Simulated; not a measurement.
# Sr4Cd8, PBE: a self-consistent calculation at fixed positions

Program: an electronic-structure code (development build), plane waves with its own PAW datasets. The cell is strained, with displaced atoms. It was generated, and needn't be a real material.

## Input

Lengths are in Å, energies in eV and positions fractional. Keys for the starting density, mixing and convergence are left out.

```yaml
crystal:
  lattice:
    - [-2.523289, 3.990132, 4.137155]
    - [7.468928, 3.937682, 4.126586]
    - [2.48167, 3.994784, -4.166414]
  atoms:
    - { symbol: Sr, position: [0.245099, 0.049004, 0.186246] }
    - { symbol: Sr, position: [0.771041, 0.493496, 0.217245] }
    - { symbol: Sr, position: [0.219504, 0.459746, 0.791524] }
    - { symbol: Sr, position: [0.754891, 0.963881, 0.787707] }
    - { symbol: Cd, position: [0.702158, 0.168958, 0.222183] }
    - { symbol: Cd, position: [0.258902, 0.65421, 0.21158] }
    - { symbol: Cd, position: [0.102434, 0.188294, 0.557938] }
    - { symbol: Cd, position: [0.581524, 0.689427, 0.604353] }
    - { symbol: Cd, position: [0.828532, 0.330321, 0.797946] }
    - { symbol: Cd, position: [0.234401, 0.891575, 0.742247] }
    - { symbol: Cd, position: [0.416118, 0.34604, 0.386996] }
    - { symbol: Cd, position: [0.846974, 0.859077, 0.358769] }
kpoints:
  mp_grid: { grid: [3, 2, 3], shift: [0.5, 0.5, 0.0] }
magnetization:
  spin_polarized: false
scf:
  occupations: { method: fermi_dirac }
  lower_state_search: "off"
hamiltonian:
  pseudopotentials: { kind: paw }
  xc: pbe
basis:
  ecutwfc: 420
```

## Result

- Free energy: -80214.7872 eV per cell, -6684.5656 eV per atom (its zero depends on the PAW datasets)
- Energy extrapolated to zero smearing: -80214.6462 eV per cell
- Valence electrons: 200
- k-points at the start of the run: 9
- Spin: not polarised

Electrons near each atom are the smooth valence density's integral over a sphere (radii in Å: Sr 1.40, Cd 1.40). The spheres may overlap, only waves up to 11 Å⁻¹ are summed, and the values aren't ionic charges.

| Atom | Electrons |
|---|---|
| Sr 1 | 8.06 |
| Sr 2 | 8.08 |
| Sr 3 | 8.03 |
| Sr 4 | 8.05 |
| Cd 5 | 18.90 |
| Cd 6 | 18.78 |
| Cd 7 | 18.93 |
| Cd 8 | 18.74 |
| Cd 9 | 18.83 |
| Cd 10 | 18.86 |
| Cd 11 | 18.89 |
| Cd 12 | 18.80 |

Long-wave Fourier components of the smooth valence density, as its integral over the cell times exp(-iG·r), in electrons:

| h k l | d, Å | Re | Im |
|---|---|---|---|
| 0 1 0 | 8.552 | 5.08 | -9.75 |
| 1 0 0 | 5.856 | 0.42 | 0.95 |
| 0 1 1 | 5.826 | -6.27 | 3.21 |
| 0 0 1 | 5.775 | -35.3 | -7.98 |
| 1 1 0 | 5.732 | 31.6 | -6.08 |
| 1 0 -1 | 4.844 | -0.16 | -10.3 |
| 1 -1 -1 | 4.284 | -43.4 | -3.72 |
| 0 2 0 | 4.276 | -28.9 | 12.0 |
| 1 -1 0 | 4.255 | 6.55 | 12.6 |
| 0 2 1 | 4.215 | -5.68 | -0.59 |
| 0 1 -1 | 4.157 | -0.94 | -3.99 |
| 1 1 -1 | 4.149 | -45.3 | 11.5 |
| 1 2 0 | 4.115 | -3.49 | -0.14 |
| 1 1 1 | 3.992 | 70.2 | -1.34 |

This state isn't known to be the ground state.
